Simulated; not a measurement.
# ReGdO2, a composed functional: a self-consistent calculation at fixed positions

Program: an electronic-structure code (development build), plane waves with its own PAW datasets. The cell is a known structure type with other elements put in, at an estimated volume. It was generated, and needn't be a real material.

## Input

Lengths are in Å, energies in eV and positions fractional. Keys for the starting density, mixing and convergence are left out.

```yaml
crystal:
  lattice:
    - [3.187157, 0.0, 0.0]
    - [-1.593578, 2.760162, 0.0]
    - [0.0, -1.840105, 5.459571]
  atoms:
    - { symbol: Re, position: [0.5, 0.0, 0.5] }
    - { symbol: Gd, position: [0.0, 0.0, 0.0] }
    - { symbol: O, position: [0.262, 0.524, 0.786] }
    - { symbol: O, position: [0.738, 0.476, 0.214] }
kpoints:
  mp_grid: { grid: [7, 7, 4], shift: [0.0, 0.5, 0.0] }
magnetization:
  spin_polarized: false
scf:
  occupations: { method: fermi_dirac }
  lower_state_search: "off"
hamiltonian:
  pseudopotentials: { kind: paw }
  xc: { exchange: { pbe: 0.22, rpw86: 0.78 }, correlation: pbe }
basis:
  ecutwfc: 420
```

## Result

- Free energy: -21443.3401 eV per cell, -5360.8350 eV per atom (its zero depends on the PAW datasets)
- Energy extrapolated to zero smearing: -21443.0474 eV per cell
- Valence electrons: 45
- k-points at the start of the run: 60
- Spin: not polarised

Electrons near each atom are the smooth valence density's integral over a sphere (radii in Å: Re 1.40, Gd 1.40, O 0.95). The spheres may overlap, only waves up to 11 Å⁻¹ are summed, and the values aren't ionic charges.

| Atom | Electrons |
|---|---|
| Re 1 | 13.30 |
| Gd 2 | 16.58 |
| O 3 | 5.75 |
| O 4 | 5.75 |

Long-wave Fourier components of the smooth valence density, as its integral over the cell times exp(-iG·r), in electrons:

| h k l | d, Å | Re | Im |
|---|---|---|---|
| 0 0 1 | 5.460 | 5.12 | 0.00 |
| 0 0 2 | 2.730 | 9.73 | 0.00 |
| 1 -1 0 | 2.722 | 1.77 | 0.00 |
| 0 1 -1 | 2.722 | 1.77 | 0.00 |
| 1 0 0 | 2.722 | 1.77 | 0.00 |
| 0 1 0 | 2.616 | 8.34 | 0.00 |
| 1 -1 1 | 2.616 | 8.34 | 0.00 |
| 1 0 -1 | 2.616 | 8.34 | 0.00 |
| 0 1 -2 | 2.289 | 20.5 | 0.00 |
| 1 -1 -1 | 2.289 | 20.5 | 0.00 |
| 1 0 1 | 2.289 | 20.5 | 0.00 |
| 1 -1 2 | 2.111 | -0.43 | 0.00 |
| 0 1 1 | 2.111 | -0.43 | 0.00 |
| 1 0 -2 | 2.111 | -0.43 | 0.00 |

This state isn't known to be the ground state.
